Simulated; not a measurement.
# Mo2O8Cl2Fe2, r2SCAN: a self-consistent calculation at fixed positions

Program: an electronic-structure code (development build), plane waves with its own PAW datasets. The cell is disordered. It was generated, and needn't be a real material.

## Input

Lengths are in Å, energies in eV and positions fractional. Keys for the starting density, mixing and convergence are left out.

```yaml
crystal:
  lattice:
    - [6.860418, 1.014565, -1.103783]
    - [0.644333, 6.049056, -0.313819]
    - [0.426363, -0.378214, 6.075263]
  atoms:
    - { symbol: Mo, position: [0.967309, 0.03972, 0.269497] }
    - { symbol: Mo, position: [0.681336, 0.766626, 0.90911] }
    - { symbol: O, position: [0.143486, 0.42188, 0.588024] }
    - { symbol: O, position: [0.565291, 0.260009, 0.249294] }
    - { symbol: O, position: [0.334498, 0.893543, 0.109221] }
    - { symbol: O, position: [0.787147, 0.053158, 0.651392] }
    - { symbol: O, position: [0.31816, 0.174265, 0.922096] }
    - { symbol: O, position: [0.145096, 0.391925, 0.239896] }
    - { symbol: O, position: [0.238206, 0.708513, 0.504971] }
    - { symbol: O, position: [0.605971, 0.389359, 0.652427] }
    - { symbol: Cl, position: [0.966364, 0.298488, 0.863703] }
    - { symbol: Cl, position: [0.20599, 0.585805, 0.947151] }
    - { symbol: Fe, position: [0.412831, 0.045676, 0.512837] }
    - { symbol: Fe, position: [0.796123, 0.59949, 0.402629] }
kpoints:
  mp_grid: { grid: [3, 3, 3], shift: [0.5, 0.5, 0.5] }
magnetization:
  spin_polarized: false
scf:
  occupations: { method: fermi_dirac, width: 0.0144 }
  lower_state_search: "off"
hamiltonian:
  pseudopotentials: { kind: paw }
  xc: r2scan
basis:
  ecutwfc: 500
```

## Result

- Free energy: -25571.6889 eV per cell, -1826.5492 eV per atom (its zero depends on the PAW datasets)
- Energy extrapolated to zero smearing: -25571.6811 eV per cell
- Valence electrons: 122
- k-points at the start of the run: 14
- Spin: not polarised

Electrons near each atom are the smooth valence density's integral over a sphere (radii in Å: Mo 1.40, O 0.95, Cl 1.28, Fe 1.40). The spheres may overlap, only waves up to 11 Å⁻¹ are summed, and the values aren't ionic charges.

| Atom | Electrons |
|---|---|
| Mo 1 | 11.71 |
| Mo 2 | 11.76 |
| O 3 | 5.22 |
| O 4 | 5.20 |
| O 5 | 5.26 |
| O 6 | 5.25 |
| O 7 | 5.19 |
| O 8 | 5.21 |
| O 9 | 5.20 |
| O 10 | 5.20 |
| Cl 11 | 5.96 |
| Cl 12 | 5.89 |
| Fe 13 | 14.57 |
| Fe 14 | 14.66 |

Long-wave Fourier components of the smooth valence density, as its integral over the cell times exp(-iG·r), in electrons:

| h k l | d, Å | Re | Im |
|---|---|---|---|
| 1 0 0 | 6.772 | -0.29 | 1.87 |
| 0 0 1 | 6.052 | -15.6 | -5.93 |
| 0 1 0 | 5.869 | 4.58 | -2.75 |
| 1 1 0 | 5.104 | -21.6 | -6.81 |
| 1 0 -1 | 4.686 | 4.16 | 5.74 |
| 0 1 -1 | 4.402 | -0.10 | 6.59 |
| 1 0 1 | 4.357 | 1.39 | -13.2 |
| 1 1 -1 | 4.173 | 6.15 | 4.20 |
| 0 1 1 | 4.047 | 1.31 | 0.39 |
| 1 -1 0 | 3.976 | -1.79 | -5.14 |
| 1 1 1 | 3.676 | 0.48 | -6.17 |
| 2 0 0 | 3.386 | -14.1 | 5.95 |
| 1 -1 1 | 3.344 | 0.74 | 13.4 |
| 2 1 0 | 3.308 | 16.0 | 2.30 |

This state isn't known to be the ground state.
